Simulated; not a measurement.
# Hg3Sr3O6, PBE: a self-consistent calculation at fixed positions

Program: an electronic-structure code (development build), plane waves with its own PAW datasets. The cell is strained, with displaced atoms. It was generated, and needn't be a real material.

## Input

Lengths are in Å, energies in eV and positions fractional. Keys for the starting density, mixing and convergence are left out.

```yaml
crystal:
  lattice:
    - [3.786614, 0.111324, -0.063388]
    - [-1.796897, 3.190523, -0.041511]
    - [-0.314045, -0.418791, 19.035229]
  atoms:
    - { symbol: Hg, position: [0.378246, 0.996821, 0.666673] }
    - { symbol: Hg, position: [0.002827, 0.388711, 0.333152] }
    - { symbol: Hg, position: [0.623422, 0.624109, 0.999475] }
    - { symbol: Sr, position: [0.374315, 0.006518, 0.166111] }
    - { symbol: Sr, position: [0.003822, 0.376223, 0.834105] }
    - { symbol: Sr, position: [0.633336, 0.63169, 0.500536] }
    - { symbol: O, position: [0.628772, 0.628526, 0.101983] }
    - { symbol: O, position: [0.366512, 0.999904, 0.769691] }
    - { symbol: O, position: [0.999288, 0.369902, 0.43891] }
    - { symbol: O, position: [0.624857, 0.632404, 0.894955] }
    - { symbol: O, position: [0.010035, 0.380471, 0.231525] }
    - { symbol: O, position: [0.369606, 0.985424, 0.565694] }
kpoints:
  mp_grid: { grid: [5, 6, 1], shift: [0.0, 0.0, 0.0] }
magnetization:
  spin_polarized: false
scf:
  occupations: { method: fermi_dirac }
  lower_state_search: "off"
hamiltonian:
  pseudopotentials: { kind: paw }
  xc: pbe
basis:
  ecutwfc: 420
```

## Result

- Free energy: -55482.5217 eV per cell, -4623.5435 eV per atom (its zero depends on the PAW datasets)
- Energy extrapolated to zero smearing: -55482.5217 eV per cell
- Valence electrons: 126
- k-points at the start of the run: 16
- Spin: not polarised

Electrons near each atom are the smooth valence density's integral over a sphere (radii in Å: Hg 1.40, Sr 1.40, O 0.95). The spheres may overlap, only waves up to 11 Å⁻¹ are summed, and the values aren't ionic charges.

| Atom | Electrons |
|---|---|
| Hg 1 | 18.91 |
| Hg 2 | 18.83 |
| Hg 3 | 18.84 |
| Sr 4 | 8.17 |
| Sr 5 | 8.19 |
| Sr 6 | 8.20 |
| O 7 | 5.68 |
| O 8 | 5.66 |
| O 9 | 5.64 |
| O 10 | 5.66 |
| O 11 | 5.67 |
| O 12 | 5.69 |

Long-wave Fourier components of the smooth valence density, as the integral over the cell of the density times exp(-iG·r), in electrons:

| h k l | d, Å | Re | Im |
|---|---|---|---|
| 0 0 1 | 19.014 | 0.00 | 0.34 |
| 0 0 2 | 9.507 | 0.01 | -0.03 |
| 0 0 3 | 6.338 | 16.2 | 0.44 |
| 0 0 4 | 4.753 | -0.04 | -0.39 |
| 0 0 5 | 3.803 | -0.50 | -0.62 |
| 1 0 0 | 3.351 | -11.5 | -0.59 |
| 1 0 -1 | 3.329 | -23.2 | 40.2 |
| 1 0 1 | 3.272 | -4.42 | -6.98 |
| 0 1 0 | 3.240 | -12.0 | 1.69 |
| 0 1 -1 | 3.217 | -3.54 | -8.17 |
| 1 0 -2 | 3.211 | -4.97 | -8.05 |
| 1 -1 0 | 3.186 | -12.0 | 0.06 |
| 0 1 1 | 3.171 | -22.2 | 39.0 |
| 0 0 6 | 3.169 | 33.2 | 0.56 |

This state isn't known to be the ground state.
